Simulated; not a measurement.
# HoP2As6H2, PBE: a self-consistent calculation at fixed positions

Program: an electronic-structure code (development build), plane waves with its own PAW datasets. The cell is a known structure type with other elements put in, then strained and with its atoms displaced. It was generated, and needn't be a real material.

## Input

Lengths are in Å, energies in eV and positions fractional. Keys for the starting density, mixing and convergence are left out.

```yaml
crystal:
  lattice:
    - [3.450618, 5.780043, 0.013667]
    - [-3.248994, 5.663635, 0.036511]
    - [-0.022538, 0.028583, 6.57408]
  atoms:
    - { symbol: Ho, position: [0.985224, 0.001491, 0.494609] }
    - { symbol: P, position: [0.674709, 0.646164, 0.1879] }
    - { symbol: P, position: [0.329408, 0.321314, 0.792705] }
    - { symbol: As, position: [0.822169, 0.811362, 0.282839] }
    - { symbol: As, position: [0.366499, 0.812438, 0.285061] }
    - { symbol: As, position: [0.82284, 0.369319, 0.273621] }
    - { symbol: As, position: [0.599052, 0.22115, 0.718542] }
    - { symbol: As, position: [0.202977, 0.191672, 0.708359] }
    - { symbol: As, position: [0.174856, 0.640597, 0.731108] }
    - { symbol: H, position: [0.656424, 0.674699, 0.936637] }
    - { symbol: H, position: [0.331391, 0.325074, 0.049134] }
kpoints:
  mp_grid: { grid: [3, 3, 3], shift: [0.0, 0.5, 0.0] }
magnetization:
  spin_polarized: false
scf:
  occupations: { method: fermi_dirac }
  lower_state_search: "off"
hamiltonian:
  pseudopotentials: { kind: paw }
  xc: pbe
basis:
  ecutwfc: 420
```

## Result

- Free energy: -41968.6359 eV per cell, -3815.3305 eV per atom (its zero depends on the PAW datasets)
- Energy extrapolated to zero smearing: -41968.3225 eV per cell
- Valence electrons: 123
- k-points at the start of the run: 14
- Spin: not polarised

Electrons near each atom are the smooth valence density's integral over a sphere (radii in Å: Ho 1.40, P 1.39, As 1.40, H 0.66). The spheres may overlap, only waves up to 11 Å⁻¹ are summed, and the values aren't ionic charges.

| Atom | Electrons |
|---|---|
| Ho 1 | 19.38 |
| P 2 | 7.95 |
| P 3 | 10.49 |
| As 4 | 14.53 |
| As 5 | 14.40 |
| As 6 | 14.95 |
| As 7 | 14.89 |
| As 8 | 15.10 |
| As 9 | 14.54 |
| H 10 | 0.63 |
| H 11 | 0.62 |

Long-wave Fourier components of the smooth valence density, as its integral over the cell times exp(-iG·r), in electrons:

| h k l | d, Å | Re | Im |
|---|---|---|---|
| 0 0 1 | 6.574 | -30.1 | -0.45 |
| 1 0 0 | 5.869 | 15.6 | -1.16 |
| 1 1 0 | 5.719 | 15.4 | 2.69 |
| 0 1 0 | 5.693 | 13.2 | -1.02 |
| 1 0 -1 | 4.382 | -50.4 | 3.89 |
| 1 0 1 | 4.375 | 14.4 | -4.46 |
| 1 1 1 | 4.334 | -49.4 | -3.04 |
| 0 1 1 | 4.326 | 11.2 | -1.22 |
| 1 1 -1 | 4.296 | 14.4 | 0.84 |
| 0 1 -1 | 4.281 | -50.2 | 3.23 |
| 2 1 0 | 3.364 | 2.98 | 3.72 |
| 1 -1 0 | 3.348 | 3.25 | -5.22 |
| 0 0 2 | 3.287 | -46.7 | 0.67 |
| 1 2 0 | 3.264 | 1.75 | 2.87 |

This state isn't known to be the ground state.
